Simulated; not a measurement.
# Cl8Tl2Ge4, a composed functional: a self-consistent calculation at fixed positions

Program: an electronic-structure code (development build), plane waves with its own PAW datasets. The cell is a known structure type with other elements put in, at an estimated volume. It was generated, and needn't be a real material.

## Input

Lengths are in Å, energies in eV and positions fractional. Keys for the starting density, mixing and convergence are left out.

```yaml
crystal:
  lattice:
    - [0.0, 6.792798, 0.0]
    - [7.330785, -3.396399, 0.0]
    - [0.0, 0.0, -6.78336]
  atoms:
    - { symbol: Cl, position: [0.1496, 0.2992, 0.0] }
    - { symbol: Cl, position: [0.3504, 0.7008, 0.5] }
    - { symbol: Cl, position: [0.8504, 0.7008, 0.0] }
    - { symbol: Cl, position: [0.6496, 0.2992, 0.5] }
    - { symbol: Cl, position: [0.234, 0.0, 0.768] }
    - { symbol: Cl, position: [0.266, 0.0, 0.268] }
    - { symbol: Cl, position: [0.766, 0.0, 0.232] }
    - { symbol: Cl, position: [0.734, 0.0, 0.732] }
    - { symbol: Tl, position: [0.0, 0.0, 0.0] }
    - { symbol: Tl, position: [0.5, 0.0, 0.5] }
    - { symbol: Ge, position: [0.3584, 0.7168, 0.0] }
    - { symbol: Ge, position: [0.1416, 0.2832, 0.5] }
    - { symbol: Ge, position: [0.6416, 0.2832, 0.0] }
    - { symbol: Ge, position: [0.8584, 0.7168, 0.5] }
kpoints:
  mp_grid: { grid: [3, 3, 3], shift: [0.0, 0.0, 0.0] }
magnetization:
  spin_polarized: false
scf:
  occupations: { method: fermi_dirac }
  lower_state_search: "off"
hamiltonian:
  pseudopotentials: { kind: paw }
  xc: { exchange: r2scan, correlation: pbesol }
basis:
  ecutwfc: 500
```

## Result

- Free energy: -48861.2573 eV per cell, -3490.0898 eV per atom (its zero depends on the PAW datasets)
- Energy extrapolated to zero smearing: -48861.0479 eV per cell
- Valence electrons: 138
- k-points at the start of the run: 8
- Spin: not polarised

Electrons near each atom are the smooth valence density's integral over a sphere (radii in Å: Cl 1.28, Tl 1.40, Ge 1.40). The spheres may overlap, only waves up to 11 Å⁻¹ are summed, and the values aren't ionic charges.

| Atom | Electrons |
|---|---|
| Cl 1 | 6.39 |
| Cl 2 | 6.39 |
| Cl 3 | 6.39 |
| Cl 4 | 6.39 |
| Cl 5 | 6.46 |
| Cl 6 | 6.46 |
| Cl 7 | 6.46 |
| Cl 8 | 6.46 |
| Tl 9 | 11.99 |
| Tl 10 | 11.99 |
| Ge 11 | 12.27 |
| Ge 12 | 12.27 |
| Ge 13 | 12.27 |
| Ge 14 | 12.27 |

Long-wave Fourier components of the smooth valence density, as its integral over the cell times exp(-iG·r), in electrons:

| h k l | d, Å | Re | Im |
|---|---|---|---|
| 0 1 0 | 7.331 | 29.3 | 0.00 |
| 1 0 1 | 4.562 | 2.54 | 0.00 |
| 1 0 -1 | 4.562 | 2.54 | 0.00 |
| 1 -1 1 | 4.562 | 2.54 | 0.00 |
| 1 -1 -1 | 4.562 | 2.54 | 0.00 |
| 0 2 0 | 3.665 | -19.2 | 0.00 |
| 1 1 1 | 3.425 | 36.3 | 0.00 |
| 1 1 -1 | 3.425 | 36.3 | 0.00 |
| 1 -2 1 | 3.425 | 36.3 | 0.00 |
| 1 -2 -1 | 3.425 | 36.3 | 0.00 |
| 2 -1 0 | 3.396 | 56.4 | 0.00 |
| 0 0 2 | 3.392 | 56.4 | 0.00 |
| 2 0 0 | 3.082 | -12.5 | 0.00 |
| 2 -2 0 | 3.082 | -12.5 | 0.00 |

This state isn't known to be the ground state.
